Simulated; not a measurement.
# ThTe, a composed functional: a self-consistent calculation at fixed positions

Program: an electronic-structure code (development build), plane waves with its own PAW datasets. The cell is a known structure type with other elements put in, at an estimated volume. It was generated, and needn't be a real material.

## Input

Lengths are in Å, energies in eV and positions fractional. Keys for the starting density, mixing and convergence are left out.

```yaml
crystal:
  lattice:
    - [0.0, 3.036643, 3.036643]
    - [3.036643, 0.0, 3.036643]
    - [3.036643, 3.036643, 0.0]
  atoms:
    - { symbol: Th, position: [0.5, 0.5, 0.5] }
    - { symbol: Te, position: [0.0, 0.0, 0.0] }
kpoints:
  mp_grid: { grid: [5, 5, 5], shift: [0.0, 0.0, 0.0] }
magnetization:
  spin_polarized: false
scf:
  occupations: { method: fermi_dirac }
  lower_state_search: "off"
hamiltonian:
  pseudopotentials: { kind: paw }
  xc: { exchange: rpw86, correlation: lyp }
basis:
  ecutwfc: 420
```

## Result

- Free energy: -20339.8239 eV per cell, -10169.9120 eV per atom (its zero depends on the PAW datasets)
- Energy extrapolated to zero smearing: -20339.7917 eV per cell
- Valence electrons: 28
- k-points at the start of the run: 10
- Spin: not polarised

Electrons near each atom are the smooth valence density's integral over a sphere (radii in Å: Th 1.40, Te 1.40). The spheres may overlap, only waves up to 11 Å⁻¹ are summed, and the values aren't ionic charges.

| Atom | Electrons |
|---|---|
| Th 1 | 8.71 |
| Te 2 | 14.55 |

Long-wave Fourier components of the smooth valence density, as the integral over the cell of the density times exp(-iG·r), in electrons:

| h k l | d, Å | Re | Im |
|---|---|---|---|
| 0 0 1 | 3.506 | 5.62 | 0.00 |
| 0 1 0 | 3.506 | 5.62 | 0.00 |
| 1 0 0 | 3.506 | 5.62 | 0.00 |
| 1 1 1 | 3.506 | 5.62 | 0.00 |
| 0 1 1 | 3.037 | 13.4 | 0.00 |
| 1 0 1 | 3.037 | 13.4 | 0.00 |
| 1 1 0 | 3.037 | 13.4 | 0.00 |
| 0 1 -1 | 2.147 | 8.04 | 0.00 |
| 1 0 -1 | 2.147 | 8.04 | 0.00 |
| 1 1 2 | 2.147 | 8.04 | 0.00 |
| 1 -1 0 | 2.147 | 8.04 | 0.00 |
| 1 2 1 | 2.147 | 8.04 | 0.00 |
| 2 1 1 | 2.147 | 8.04 | 0.00 |
| 0 1 2 | 1.831 | 4.63 | 0.00 |

This state isn't known to be the ground state.
